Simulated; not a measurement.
# B2O6Ba2Na2, LDA: a self-consistent calculation at fixed positions

Program: an electronic-structure code (development build), plane waves with its own PAW datasets. The cell is a slab in vacuum. It was generated, and needn't be a real material.

## Input

Lengths are in Å, energies in eV and positions fractional. Keys for the starting density, mixing and convergence are left out.

```yaml
crystal:
  lattice:
    - [6.256647, 0.0, 0.0]
    - [0.742141, 5.482326, 0.0]
    - [0.0, 0.0, 20.78480548]
  atoms:
    - { symbol: B, position: [0.827307, 0.224886, 0.58121622] }
    - { symbol: B, position: [0.266486, 0.25827, 0.42272027] }
    - { symbol: O, position: [0.735611, 0.030077, 0.55201933] }
    - { symbol: O, position: [0.345315, 0.429763, 0.45295853] }
    - { symbol: Ba, position: [0.763337, 0.23812, 0.42269019] }
    - { symbol: Ba, position: [0.294032, 0.232886, 0.57523208] }
    - { symbol: O, position: [0.7992, 0.744161, 0.40895259] }
    - { symbol: O, position: [0.238001, 0.051976, 0.45678554] }
    - { symbol: O, position: [0.283797, 0.744324, 0.59104741] }
    - { symbol: O, position: [0.830548, 0.442545, 0.54288016] }
    - { symbol: Na, position: [0.031157, 0.732714, 0.50014041] }
    - { symbol: Na, position: [0.534084, 0.747337, 0.50023402] }
kpoints:
  mp_grid: { grid: [3, 4, 1], shift: [0.0, 0.5, 0.0] }
magnetization:
  spin_polarized: false
scf:
  occupations: { method: fermi_dirac, width: 0.0106 }
  lower_state_search: "off"
hamiltonian:
  pseudopotentials: { kind: paw }
  xc: lda
efield:
  axis: 3
  dipole_correction: true
  amplitude: -0.156
basis:
  ecutwfc: 420
```

## Result

- Free energy: -18125.2525 eV per cell, -1510.4377 eV per atom (its zero depends on the PAW datasets)
- Energy extrapolated to zero smearing: -18125.2496 eV per cell
- Valence electrons: 80
- k-points at the start of the run: 6
- Spin: not polarised

Electrons near each atom are the smooth valence density's integral over a sphere (radii in Å: B 1.15, O 0.95, Ba 1.40, Na 1.40). The spheres may overlap, only waves up to 11 Å⁻¹ are summed, and the values aren't ionic charges.

| Atom | Electrons |
|---|---|
| B 1 | 3.76 |
| B 2 | 4.62 |
| O 3 | 5.68 |
| O 4 | 5.83 |
| Ba 5 | 7.34 |
| Ba 6 | 7.35 |
| O 7 | 5.41 |
| O 8 | 5.73 |
| O 9 | 5.40 |
| O 10 | 5.66 |
| Na 11 | 8.39 |
| Na 12 | 8.37 |

Long-wave Fourier components of the smooth valence density, as its integral over the cell times exp(-iG·r), in electrons:

| h k l | d, Å | Re | Im |
|---|---|---|---|
| 0 0 1 | 20.785 | -73.2 | 0.20 |
| 0 0 2 | 10.392 | 55.3 | -0.33 |
| 0 0 3 | 6.928 | -32.2 | 0.37 |
| 1 0 0 | 6.200 | -0.42 | 0.31 |
| 1 0 1 | 5.941 | 4.94 | -0.99 |
| 1 0 -1 | 5.941 | -4.08 | 0.60 |
| 0 1 0 | 5.482 | 0.55 | 2.93 |
| 1 0 2 | 5.324 | -6.56 | 0.89 |
| 1 0 -2 | 5.324 | 5.69 | -1.10 |
| 0 1 1 | 5.301 | -0.71 | -2.65 |
| 0 1 -1 | 5.301 | 0.00 | -4.15 |
| 0 0 4 | 5.196 | 10.8 | -0.29 |
| 0 1 2 | 4.849 | 0.50 | 3.50 |
| 0 1 -2 | 4.849 | -0.83 | 6.01 |

This state isn't known to be the ground state.
